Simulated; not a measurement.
# Ba2Sn2Ag4S7, PBE: a self-consistent calculation at fixed positions

Program: an electronic-structure code (development build), plane waves with its own PAW datasets. The cell is a crystal's, with a point defect. It was generated, and needn't be a real material.

## Input

Lengths are in Å, energies in eV and positions fractional. Keys for the starting density, mixing and convergence are left out.

```yaml
crystal:
  lattice:
    - [-0.00123, 7.964881, 6.730085]
    - [3.491516, -3.979494, 3.360913]
    - [3.486149, 3.976597, -3.358762]
  atoms:
    - { symbol: Ba, position: [0.996749, 0.008941, 0.973696] }
    - { symbol: Ba, position: [0.486753, 0.502053, 0.525487] }
    - { symbol: Sn, position: [0.250776, 0.72433, 0.222451] }
    - { symbol: Sn, position: [0.736777, 0.246154, 0.748442] }
    - { symbol: Ag, position: [0.107161, 0.404644, 0.591014] }
    - { symbol: Ag, position: [0.605413, 0.910147, 0.11523] }
    - { symbol: Ag, position: [0.414967, 0.074555, 0.917494] }
    - { symbol: Ag, position: [0.894433, 0.633346, 0.42217] }
    - { symbol: S, position: [0.273273, 0.159848, 0.313683] }
    - { symbol: S, position: [0.429743, 0.592197, 0.059227] }
    - { symbol: S, position: [0.941386, 0.050189, 0.510843] }
    - { symbol: S, position: [0.245199, 0.771417, 0.632596] }
    - { symbol: S, position: [0.733403, 0.24783, 0.124] }
    - { symbol: S, position: [0.041029, 0.574421, 0.081248] }
    - { symbol: S, position: [0.560689, 0.035769, 0.57683] }
kpoints:
  mp_grid: { grid: [2, 3, 3], shift: [0.0, 0.0, 0.0] }
magnetization:
  spin_polarized: true
scf:
  occupations: { method: fermi_dirac, width: 0.0232 }
hamiltonian:
  pseudopotentials: { kind: paw }
  xc: pbe
total_charge: -1
basis:
  ecutwfc: 420
```

## Result

- Free energy: -60622.7246 eV per cell, -4041.5150 eV per atom (its zero depends on the PAW datasets)
- Energy extrapolated to zero smearing: -60622.7178 eV per cell
- Valence electrons: 167
- k-points at the start of the run: 10
- Spin: collinear, with every site's spin moment under 0.01 μB

Electrons near each atom are the smooth valence density's integral over a sphere (radii in Å: Ba 1.40, Sn 1.40, Ag 1.40, S 1.32). The spheres may overlap, only waves up to 11 Å⁻¹ are summed, and the values aren't ionic charges.

| Atom | Electrons |
|---|---|
| Ba 1 | 7.37 |
| Ba 2 | 7.40 |
| Sn 3 | 12.61 |
| Sn 4 | 12.48 |
| Ag 5 | 18.09 |
| Ag 6 | 18.15 |
| Ag 7 | 18.08 |
| Ag 8 | 18.09 |
| S 9 | 5.39 |
| S 10 | 5.64 |
| S 11 | 5.39 |
| S 12 | 5.42 |
| S 13 | 5.48 |
| S 14 | 5.44 |
| S 15 | 5.57 |

Long-wave Fourier components of the smooth valence density, as its integral over the cell times exp(-iG·r), in electrons:

| h k l | d, Å | Re | Im |
|---|---|---|---|
| 1 0 0 | 10.281 | -3.38 | -4.07 |
| 0 1 0 | 5.774 | 6.71 | 2.00 |
| 0 0 1 | 5.769 | -2.16 | -4.82 |
| 1 -1 0 | 5.249 | -38.4 | 5.57 |
| 1 0 1 | 5.245 | -32.8 | 1.06 |
| 2 0 0 | 5.141 | 10.3 | -0.62 |
| 0 1 -1 | 5.134 | 5.18 | -1.42 |
| 1 -1 1 | 4.934 | -9.91 | -3.22 |
| 1 1 0 | 4.844 | -23.0 | 10.8 |
| 1 0 -1 | 4.841 | -30.7 | 0.37 |
| 1 1 -1 | 4.314 | 2.90 | -8.32 |
| 2 -1 0 | 4.032 | 10.9 | -3.07 |
| 2 0 1 | 4.030 | 4.74 | 4.28 |
| 2 -1 1 | 3.980 | -29.8 | 3.17 |

This state isn't known to be the ground state.
